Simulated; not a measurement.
# NbN, r2SCAN: a self-consistent calculation at fixed positions

Program: an electronic-structure code (development build), plane waves with its own PAW datasets. The cell matches entry 9008683 of the Crystallography Open Database, at 0.985 times its volume per atom.

## Input

Lengths are in Å, energies in eV and positions fractional. Keys for the starting density, mixing and convergence are left out.

```yaml
crystal:
  lattice:
    - [0.0, 2.33885391, 2.33885391]
    - [2.33885391, 0.0, 2.33885391]
    - [2.33885391, 2.33885391, 0.0]
  atoms:
    - { symbol: Nb, position: [0.0, 0.0, 0.0] }
    - { symbol: "N", position: [0.5, 0.5, 0.5] }
kpoints:
  mp_grid: { grid: [7, 7, 7], shift: [0.0, 0.0, 0.0] }
magnetization:
  spin_polarized: false
scf:
  occupations: { method: fermi_dirac }
  lower_state_search: "off"
hamiltonian:
  pseudopotentials: { kind: paw }
  xc: r2scan
basis:
  ecutwfc: 500
```

## Result

- Free energy: -4950.1013 eV per cell, -2475.0506 eV per atom (its zero depends on the PAW datasets)
- Energy extrapolated to zero smearing: -4950.0830 eV per cell
- Valence electrons: 18
- k-points at the start of the run: 20
- Spin: not polarised

Electrons near each atom are the smooth valence density's integral over a sphere (radii in Å: Nb 1.40, N 1.02). The spheres may overlap, only waves up to 11 Å⁻¹ are summed, and the values aren't ionic charges.

| Atom | Electrons |
|---|---|
| Nb 1 | 11.21 |
| N 2 | 4.87 |

Long-wave Fourier components of the smooth valence density, as its integral over the cell times exp(-iG·r), in electrons:

| h k l | d, Å | Re | Im |
|---|---|---|---|
| 0 0 1 | 2.701 | 2.82 | 0.00 |
| 0 1 0 | 2.701 | 2.82 | 0.00 |
| 1 0 0 | 2.701 | 2.82 | 0.00 |
| 1 1 1 | 2.701 | 2.82 | 0.00 |
| 0 1 1 | 2.339 | 7.46 | 0.00 |
| 1 0 1 | 2.339 | 7.46 | 0.00 |
| 1 1 0 | 2.339 | 7.46 | 0.00 |
| 0 1 -1 | 1.654 | 3.73 | 0.00 |
| 1 0 -1 | 1.654 | 3.73 | 0.00 |
| 1 1 2 | 1.654 | 3.73 | 0.00 |
| 1 -1 0 | 1.654 | 3.73 | 0.00 |
| 1 2 1 | 1.654 | 3.73 | 0.00 |
| 2 1 1 | 1.654 | 3.73 | 0.00 |
| 0 1 2 | 1.410 | 0.63 | 0.00 |

This state isn't known to be the ground state.
